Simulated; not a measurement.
# O8H4P2Cs2, r2SCAN: a self-consistent calculation at fixed positions

Program: an electronic-structure code (development build), plane waves with its own PAW datasets. The cell is a slab in vacuum. It was generated, and needn't be a real material.

## Input

Lengths are in Å, energies in eV and positions fractional. Keys for the starting density, mixing and convergence are left out.

```yaml
crystal:
  lattice:
    - [4.868548, 0.0, 0.0]
    - [0.050124, -6.412688, 0.0]
    - [0.0, 0.0, 24.27303589]
  atoms:
    - { symbol: O, position: [0.564042, 0.746072, 0.52272024] }
    - { symbol: O, position: [0.705386, 0.244214, 0.63213713] }
    - { symbol: H, position: [0.904274, 0.745075, 0.53030378] }
    - { symbol: H, position: [0.368196, 0.244586, 0.62470969] }
    - { symbol: P, position: [0.297494, 0.74734, 0.49665] }
    - { symbol: P, position: [0.464966, 0.250437, 0.35018281] }
    - { symbol: O, position: [0.074336, 0.747488, 0.54347693] }
    - { symbol: O, position: [0.194218, 0.245755, 0.61152347] }
    - { symbol: H, position: [0.377097, 0.499439, 0.42363749] }
    - { symbol: H, position: [0.38042, 0.998217, 0.42314996] }
    - { symbol: O, position: [0.236444, 0.551922, 0.46215036] }
    - { symbol: O, position: [0.521806, 0.050545, 0.3844856] }
    - { symbol: O, position: [0.522758, 0.447807, 0.38476243] }
    - { symbol: O, position: [0.234396, 0.943148, 0.46257483] }
    - { symbol: Cs, position: [0.784731, 0.245832, 0.50490023] }
    - { symbol: Cs, position: [0.486322, 0.741431, 0.64981719] }
kpoints:
  mp_grid: { grid: [4, 3, 1], shift: [0.0, 0.0, 0.0] }
magnetization:
  spin_polarized: false
scf:
  occupations: { method: fermi_dirac }
  lower_state_search: "off"
hamiltonian:
  pseudopotentials: { kind: paw }
  xc: r2scan
efield:
  axis: 3
  dipole_correction: true
  amplitude: 0.267
basis:
  ecutwfc: 500
```

## Result

- Free energy: -17501.6865 eV per cell, -1093.8554 eV per atom (its zero depends on the PAW datasets)
- Energy extrapolated to zero smearing: -17501.6089 eV per cell
- Valence electrons: 80
- k-points at the start of the run: 7
- Spin: not polarised

Electrons near each atom are the smooth valence density's integral over a sphere (radii in Å: O 0.95, H 0.66, P 1.39, Cs 1.40). The spheres may overlap, only waves up to 11 Å⁻¹ are summed, and the values aren't ionic charges.

| Atom | Electrons |
|---|---|
| O 1 | 6.01 |
| O 2 | 5.25 |
| H 3 | 1.29 |
| H 4 | 1.24 |
| P 5 | 10.17 |
| P 6 | 6.63 |
| O 7 | 6.15 |
| O 8 | 5.66 |
| H 9 | 0.78 |
| H 10 | 0.75 |
| O 11 | 5.98 |
| O 12 | 5.89 |
| O 13 | 5.89 |
| O 14 | 5.97 |
| Cs 15 | 6.68 |
| Cs 16 | 6.66 |

Long-wave Fourier components of the smooth valence density, as its integral over the cell times exp(-iG·r), in electrons:

| h k l | d, Å | Re | Im |
|---|---|---|---|
| 0 0 1 | 24.273 | -66.2 | 3.21 |
| 0 0 2 | 12.136 | 34.2 | -2.95 |
| 0 0 3 | 8.091 | -4.81 | -0.89 |
| 0 1 0 | 6.413 | -0.16 | 0.01 |
| 0 1 1 | 6.200 | -3.23 | -2.90 |
| 0 1 -1 | 6.200 | 3.47 | -2.83 |
| 0 0 4 | 6.068 | -6.89 | 4.95 |
| 0 1 2 | 5.670 | 3.14 | 9.79 |
| 0 1 -2 | 5.670 | -3.28 | 9.83 |
| 0 1 3 | 5.026 | -0.45 | -16.6 |
| 0 1 -3 | 5.026 | 0.66 | -16.9 |
| 1 0 0 | 4.868 | -18.9 | -9.25 |
| 0 0 5 | 4.855 | 0.76 | -5.60 |
| 1 0 1 | 4.773 | 9.99 | 14.9 |

This state isn't known to be the ground state.
